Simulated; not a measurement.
# K3HgP2, a composed functional: a self-consistent calculation at fixed positions

Program: an electronic-structure code (development build), plane waves with its own PAW datasets. The cell is a crystal's, with a point defect. It was generated, and needn't be a real material.

## Input

Lengths are in Å, energies in eV and positions fractional. Keys for the starting density, mixing and convergence are left out.

```yaml
crystal:
  lattice:
    - [2.889223, 5.010345, 0.077073]
    - [-2.891743, 5.0118, 0.063662]
    - [0.022106, -3.21187, 9.001271]
  atoms:
    - { symbol: K, position: [0.400183, 0.376435, 0.179586] }
    - { symbol: K, position: [0.610634, 0.625383, 0.825701] }
    - { symbol: Hg, position: [0.995949, 0.987943, 0.000969] }
    - { symbol: P, position: [0.089237, 0.059032, 0.26099] }
    - { symbol: P, position: [0.912023, 0.912656, 0.724638] }
    - { symbol: K, position: [0.808373, 0.758747, 0.355654] }
kpoints:
  mp_grid: { grid: [4, 4, 2], shift: [0.5, 0.0, 0.5] }
magnetization:
  spin_polarized: false
scf:
  occupations: { method: fermi_dirac, width: 0.0192 }
  lower_state_search: "off"
hamiltonian:
  pseudopotentials: { kind: paw }
  xc: { exchange: r2scan, correlation: pbesol }
basis:
  ecutwfc: 500
```

## Result

- Free energy: -20003.7047 eV per cell, -3333.9508 eV per atom (its zero depends on the PAW datasets)
- Energy extrapolated to zero smearing: -20003.6942 eV per cell
- Valence electrons: 57
- k-points at the start of the run: 16
- Spin: not polarised

Electrons near each atom are the smooth valence density's integral over a sphere (radii in Å: K 1.40, Hg 1.40, P 1.39). The spheres may overlap, only waves up to 11 Å⁻¹ are summed, and the values aren't ionic charges.

| Atom | Electrons |
|---|---|
| K 1 | 7.83 |
| K 2 | 7.81 |
| Hg 3 | 18.72 |
| P 4 | 4.40 |
| P 5 | 4.19 |
| K 6 | 7.82 |

Long-wave Fourier components of the smooth valence density, as its integral over the cell times exp(-iG·r), in electrons:

| h k l | d, Å | Re | Im |
|---|---|---|---|
| 0 0 1 | 9.045 | 19.9 | -6.69 |
| 1 0 0 | 4.939 | 14.5 | 7.10 |
| 0 1 0 | 4.934 | 13.8 | 8.68 |
| 1 1 -1 | 4.902 | 12.4 | -4.28 |
| 1 1 0 | 4.743 | 15.5 | 4.58 |
| 0 1 -1 | 4.683 | 17.2 | -2.26 |
| 1 0 -1 | 4.669 | 15.4 | -1.55 |
| 0 0 2 | 4.523 | -0.46 | 5.84 |
| 1 0 1 | 4.064 | 3.50 | -4.71 |
| 0 1 1 | 4.049 | 4.87 | -3.27 |
| 1 1 -2 | 3.977 | 3.98 | 6.69 |
| 1 1 1 | 3.734 | 26.3 | 2.86 |
| 0 1 -2 | 3.662 | 26.6 | -0.10 |
| 1 0 -2 | 3.647 | 25.7 | -2.33 |

This state isn't known to be the ground state.
